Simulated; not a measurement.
# Si2Ni2U, r2SCAN: a self-consistent calculation at fixed positions

Program: an electronic-structure code (development build), plane waves with its own PAW datasets. The cell is a known structure type with other elements put in, at an estimated volume. It was generated, and needn't be a real material.

## Input

Lengths are in Å, energies in eV and positions fractional. Keys for the starting density, mixing and convergence are left out.

```yaml
crystal:
  lattice:
    - [0.0, 4.00747225, 0.0]
    - [4.00747225, 0.0, 0.0]
    - [2.00373663, 2.00373663, -4.69521179]
  atoms:
    - { symbol: Si, position: [0.366, 0.366, 0.268] }
    - { symbol: Si, position: [0.634, 0.634, 0.732] }
    - { symbol: Ni, position: [0.75, 0.25, 0.5] }
    - { symbol: Ni, position: [0.25, 0.75, 0.5] }
    - { symbol: U, position: [0.0, 0.0, 0.0] }
kpoints:
  mp_grid: { grid: [5, 5, 4], shift: [0.0, 0.0, 0.5] }
magnetization:
  spin_polarized: true
scf:
  occupations: { method: fermi_dirac }
hamiltonian:
  pseudopotentials: { kind: paw }
  xc: r2scan
basis:
  ecutwfc: 500
```

## Result

- Free energy: -27071.1686 eV per cell, -5414.2337 eV per atom (its zero depends on the PAW datasets)
- Energy extrapolated to zero smearing: -27071.0972 eV per cell
- Valence electrons: 58
- k-points at the start of the run: 30
- Spin: collinear
- Total spin moment of the cell: about 2.0 μB

Electrons near each atom are the smooth valence density's integral over a sphere (radii in Å: Si 1.40, Ni 1.38, U 1.40). The spheres may overlap, only waves up to 11 Å⁻¹ are summed, and the values aren't ionic charges. The spin moments are the program's own, from other spheres that don't overlap.

| Atom | Electrons | Spin moment, μB |
|---|---|---|
| Si 1 | 3.83 | -0.02 |
| Si 2 | 3.83 | -0.02 |
| Ni 3 | 18.13 | -0.09 |
| Ni 4 | 18.13 | -0.09 |
| U 5 | 10.84 | 2.08 |

Long-wave Fourier components of the smooth valence density, as the integral over the cell of the density times exp(-iG·r), in electrons:

| h k l | d, Å | Re | Im |
|---|---|---|---|
| 0 0 1 | 4.695 | -23.2 | 0.00 |
| 0 1 1 | 3.686 | 4.95 | 0.00 |
| 1 0 1 | 3.686 | 4.95 | 0.00 |
| 0 1 0 | 3.686 | 4.96 | 0.00 |
| 1 0 0 | 3.686 | 4.96 | 0.00 |
| 1 -1 0 | 2.834 | -19.9 | 0.00 |
| 1 1 1 | 2.834 | -19.9 | 0.00 |
| 0 1 2 | 2.467 | 4.51 | 0.00 |
| 0 1 -1 | 2.467 | 4.51 | 0.00 |
| 1 0 2 | 2.467 | 4.51 | 0.00 |
| 1 0 -1 | 2.467 | 4.51 | 0.00 |
| 1 1 2 | 2.426 | 27.6 | 0.00 |
| 1 -1 1 | 2.426 | 27.6 | 0.00 |
| 1 -1 -1 | 2.426 | 27.6 | 0.00 |

This state isn't known to be the ground state. An open f shell has many self-consistent states, and a run often ends in a higher one.
